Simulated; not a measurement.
# Ba4S8Ag4, a composed functional: a self-consistent calculation at fixed positions

Program: an electronic-structure code (development build), plane waves with its own PAW datasets. The cell is a known structure type with other elements put in, then strained and with its atoms displaced. It was generated, and needn't be a real material.

## Input

Lengths are in Å, energies in eV and positions fractional. Keys for the starting density, mixing and convergence are left out.

```yaml
crystal:
  lattice:
    - [3.90622, 0.045784, -0.029547]
    - [0.077157, 6.576183, -0.037311]
    - [-0.096473, -0.072287, 12.769201]
  atoms:
    - { symbol: Ba, position: [0.2641, 0.116048, 0.140991] }
    - { symbol: Ba, position: [0.807157, 0.401945, 0.645588] }
    - { symbol: Ba, position: [0.814264, 0.851519, 0.850854] }
    - { symbol: Ba, position: [0.263812, 0.59006, 0.341419] }
    - { symbol: S, position: [0.238598, 0.214397, 0.45884] }
    - { symbol: S, position: [0.754502, 0.248772, 0.961581] }
    - { symbol: S, position: [0.762432, 0.764448, 0.547084] }
    - { symbol: S, position: [0.268829, 0.770557, 0.039122] }
    - { symbol: S, position: [0.28683, 0.629111, 0.740247] }
    - { symbol: S, position: [0.704239, 0.851976, 0.235308] }
    - { symbol: S, position: [0.806347, 0.367919, 0.246976] }
    - { symbol: S, position: [0.28229, 0.168163, 0.766478] }
    - { symbol: Ag, position: [0.230752, 0.936321, 0.610762] }
    - { symbol: Ag, position: [0.725167, 0.587072, 0.100021] }
    - { symbol: Ag, position: [0.804708, 0.048113, 0.394166] }
    - { symbol: Ag, position: [0.228262, 0.452199, 0.883967] }
kpoints:
  mp_grid: { grid: [5, 3, 2], shift: [0.5, 0.0, 0.0] }
magnetization:
  spin_polarized: false
scf:
  occupations: { method: methfessel_paxton, width: 0.0803 }
  lower_state_search: "off"
hamiltonian:
  pseudopotentials: { kind: paw }
  xc: { exchange: b88, correlation: none }
basis:
  ecutwfc: 420
```

## Result

- Free energy: -60831.9340 eV per cell, -3801.9959 eV per atom (its zero depends on the PAW datasets)
- Energy extrapolated to zero smearing: -60831.9330 eV per cell
- Valence electrons: 164
- k-points at the start of the run: 16
- Spin: not polarised

Electrons near each atom are the smooth valence density's integral over a sphere (radii in Å: Ba 1.40, S 1.32, Ag 1.40). The spheres may overlap, only waves up to 11 Å⁻¹ are summed, and the values aren't ionic charges.

| Atom | Electrons |
|---|---|
| Ba 1 | 7.61 |
| Ba 2 | 7.61 |
| Ba 3 | 7.54 |
| Ba 4 | 7.58 |
| S 5 | 5.54 |
| S 6 | 5.35 |
| S 7 | 5.51 |
| S 8 | 5.57 |
| S 9 | 5.78 |
| S 10 | 5.58 |
| S 11 | 5.62 |
| S 12 | 5.49 |
| Ag 13 | 18.23 |
| Ag 14 | 18.30 |
| Ag 15 | 18.29 |
| Ag 16 | 18.35 |

Long-wave Fourier components of the smooth valence density, as its integral over the cell times exp(-iG·r), in electrons:

| h k l | d, Å | Re | Im |
|---|---|---|---|
| 0 0 1 | 12.768 | 1.66 | 1.90 |
| 0 1 0 | 6.574 | -0.39 | 5.78 |
| 0 0 2 | 6.384 | 2.96 | -1.19 |
| 0 1 -1 | 5.872 | -35.3 | 6.01 |
| 0 1 1 | 5.819 | -35.3 | -0.74 |
| 0 1 -2 | 4.606 | -13.3 | 3.36 |
| 0 1 2 | 4.555 | 22.6 | -1.12 |
| 0 0 3 | 4.256 | -0.48 | -1.77 |
| 1 0 0 | 3.905 | 8.24 | -1.67 |
| 1 0 -1 | 3.750 | -36.9 | -1.82 |
| 1 0 1 | 3.719 | 24.1 | 3.53 |
| 0 1 -3 | 3.591 | 9.01 | 3.60 |
| 0 1 3 | 3.555 | 8.25 | -0.99 |
| 1 1 0 | 3.392 | 0.74 | -3.60 |

This state isn't known to be the ground state.
